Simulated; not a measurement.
# O10RbNb3Sr2, r2SCAN: a self-consistent calculation at fixed positions

Program: an electronic-structure code (development build), plane waves with its own PAW datasets. The cell is a slab in vacuum. It was generated, and needn't be a real material.

## Input

Lengths are in Å, energies in eV and positions fractional. Keys for the starting density, mixing and convergence are left out.

```yaml
crystal:
  lattice:
    - [3.801038, 0.0, 0.0]
    - [-0.395264, -15.412215, 0.0]
    - [0.0, 0.0, 18.98800314]
  atoms:
    - { symbol: O, position: [0.01461, 0.265141, 0.44784839] }
    - { symbol: O, position: [0.535081, 0.252084, 0.55234893] }
    - { symbol: O, position: [0.997312, 0.731503, 0.45270204] }
    - { symbol: O, position: [0.537848, 0.737335, 0.54191892] }
    - { symbol: O, position: [0.026046, 0.401153, 0.55091462] }
    - { symbol: O, position: [0.011256, 0.59527, 0.54781225] }
    - { symbol: Rb, position: [0.524539, 0.499811, 0.44861864] }
    - { symbol: O, position: [0.014437, 0.997945, 0.44765107] }
    - { symbol: O, position: [0.524534, 0.996252, 0.54301486] }
    - { symbol: Nb, position: [0.016444, 0.997413, 0.54991219] }
    - { symbol: Nb, position: [0.011766, 0.284742, 0.55132827] }
    - { symbol: Nb, position: [0.057799, 0.710681, 0.55053188] }
    - { symbol: Sr, position: [0.488173, 0.144157, 0.4493453] }
    - { symbol: Sr, position: [0.502269, 0.85236, 0.44833811] }
    - { symbol: O, position: [0.032699, 0.121558, 0.54883607] }
    - { symbol: O, position: [0.016089, 0.867934, 0.55105092] }
kpoints:
  mp_grid: { grid: [5, 2, 1], shift: [0.0, 0.0, 0.0] }
magnetization:
  spin_polarized: false
scf:
  occupations: { method: fermi_dirac }
  lower_state_search: "off"
hamiltonian:
  pseudopotentials: { kind: paw }
  xc: r2scan
efield:
  axis: 3
  dipole_correction: true
  amplitude: 0.006
basis:
  ecutwfc: 500
```

## Result

- Free energy: -29778.0833 eV per cell, -1861.1302 eV per atom (its zero depends on the PAW datasets)
- Energy extrapolated to zero smearing: -29778.0833 eV per cell
- Valence electrons: 128
- k-points at the start of the run: 6
- Spin: not polarised

Electrons near each atom are the smooth valence density's integral over a sphere (radii in Å: O 0.95, Rb 1.40, Nb 1.40, Sr 1.40). The spheres may overlap, only waves up to 11 Å⁻¹ are summed, and the values aren't ionic charges.

| Atom | Electrons |
|---|---|
| O 1 | 5.63 |
| O 2 | 5.82 |
| O 3 | 5.69 |
| O 4 | 5.84 |
| O 5 | 5.68 |
| O 6 | 5.71 |
| Rb 7 | 7.43 |
| O 8 | 5.66 |
| O 9 | 5.88 |
| Nb 10 | 12.20 |
| Nb 11 | 12.03 |
| Nb 12 | 12.24 |
| Sr 13 | 8.00 |
| Sr 14 | 8.00 |
| O 15 | 5.73 |
| O 16 | 5.68 |

Long-wave Fourier components of the smooth valence density, as its integral over the cell times exp(-iG·r), in electrons:

| h k l | d, Å | Re | Im |
|---|---|---|---|
| 0 0 1 | 18.988 | -120 | 9.97 |
| 0 1 0 | 15.412 | 18.4 | 0.62 |
| 0 1 1 | 11.966 | -17.1 | -0.25 |
| 0 1 -1 | 11.966 | -17.6 | -1.29 |
| 0 0 2 | 9.494 | 98.5 | -18.5 |
| 0 1 2 | 8.083 | 14.0 | 0.19 |
| 0 1 -2 | 8.083 | 14.7 | 2.15 |
| 0 2 0 | 7.706 | -13.2 | -0.81 |
| 0 2 1 | 7.141 | 12.4 | -1.76 |
| 0 2 -1 | 7.141 | 12.5 | 3.50 |
| 0 0 3 | 6.329 | -67.4 | 24.7 |
| 0 2 2 | 5.983 | -10.3 | 3.67 |
| 0 2 -2 | 5.983 | -10.3 | -5.73 |
| 0 1 3 | 5.855 | -9.66 | -0.35 |

This state isn't known to be the ground state.
